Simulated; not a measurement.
# RbDyCs2F5, r2SCAN: a self-consistent calculation at fixed positions

Program: an electronic-structure code (development build), plane waves with its own PAW datasets. The cell is a crystal's, with a point defect. It was generated, and needn't be a real material.

## Input

Lengths are in Å, energies in eV and positions fractional. Keys for the starting density, mixing and convergence are left out.

```yaml
crystal:
  lattice:
    - [0.04459, 4.702629, 4.92084]
    - [5.021094, -0.03136, 4.99679]
    - [4.977952, 4.735436, 0.011783]
  atoms:
    - { symbol: Rb, position: [0.505418, 0.501916, 0.492425] }
    - { symbol: Dy, position: [0.989312, 0.014588, 0.989768] }
    - { symbol: Cs, position: [0.255543, 0.25289, 0.244602] }
    - { symbol: Cs, position: [0.744901, 0.760326, 0.747246] }
    - { symbol: F, position: [0.778933, 0.228972, 0.215699] }
    - { symbol: F, position: [0.220094, 0.776615, 0.231941] }
    - { symbol: F, position: [0.220053, 0.774435, 0.784055] }
    - { symbol: F, position: [0.220515, 0.226525, 0.775591] }
    - { symbol: F, position: [0.777884, 0.767566, 0.235497] }
kpoints:
  mp_grid: { grid: [3, 3, 3], shift: [0.0, 0.0, 0.0] }
magnetization:
  spin_polarized: false
scf:
  occupations: { method: fermi_dirac }
  lower_state_search: standard
hamiltonian:
  pseudopotentials: { kind: paw }
  xc: r2scan
basis:
  ecutwfc: 500
```

## Result

- Free energy: -29326.1516 eV per cell, -3258.4613 eV per atom (its zero depends on the PAW datasets)
- Energy extrapolated to zero smearing: -29325.9732 eV per cell
- Valence electrons: 82
- k-points at the start of the run: 14
- Spin: not polarised

Electrons near each atom are the smooth valence density's integral over a sphere (radii in Å: Rb 1.40, Dy 1.40, Cs 1.40, F 0.96). The spheres may overlap, only waves up to 11 Å⁻¹ are summed, and the values aren't ionic charges.

| Atom | Electrons |
|---|---|
| Rb 1 | 7.50 |
| Dy 2 | 17.95 |
| Cs 3 | 6.66 |
| Cs 4 | 6.67 |
| F 5 | 6.73 |
| F 6 | 6.72 |
| F 7 | 6.72 |
| F 8 | 6.72 |
| F 9 | 6.71 |

Long-wave Fourier components of the smooth valence density, as its integral over the cell times exp(-iG·r), in electrons:

| h k l | d, Å | Re | Im |
|---|---|---|---|
| 0 1 0 | 5.697 | 15.0 | 5.19 |
| 1 1 1 | 5.647 | 15.7 | -6.03 |
| 0 0 1 | 5.634 | 15.4 | -5.97 |
| 1 0 0 | 5.582 | 15.6 | -5.20 |
| 0 1 1 | 4.977 | 18.7 | -0.49 |
| 1 1 0 | 4.952 | 18.5 | -0.47 |
| 1 0 1 | 4.734 | 31.0 | -0.36 |
| 1 2 1 | 3.542 | 10.1 | -1.34 |
| 1 0 -1 | 3.480 | 10.1 | -0.60 |
| 0 1 -1 | 3.445 | 20.8 | -2.06 |
| 1 1 2 | 3.431 | 21.3 | -0.18 |
| 1 -1 0 | 3.429 | 21.1 | -0.01 |
| 2 1 1 | 3.400 | 21.1 | -0.65 |
| 0 2 1 | 3.003 | 5.40 | 3.91 |

This state isn't known to be the ground state.
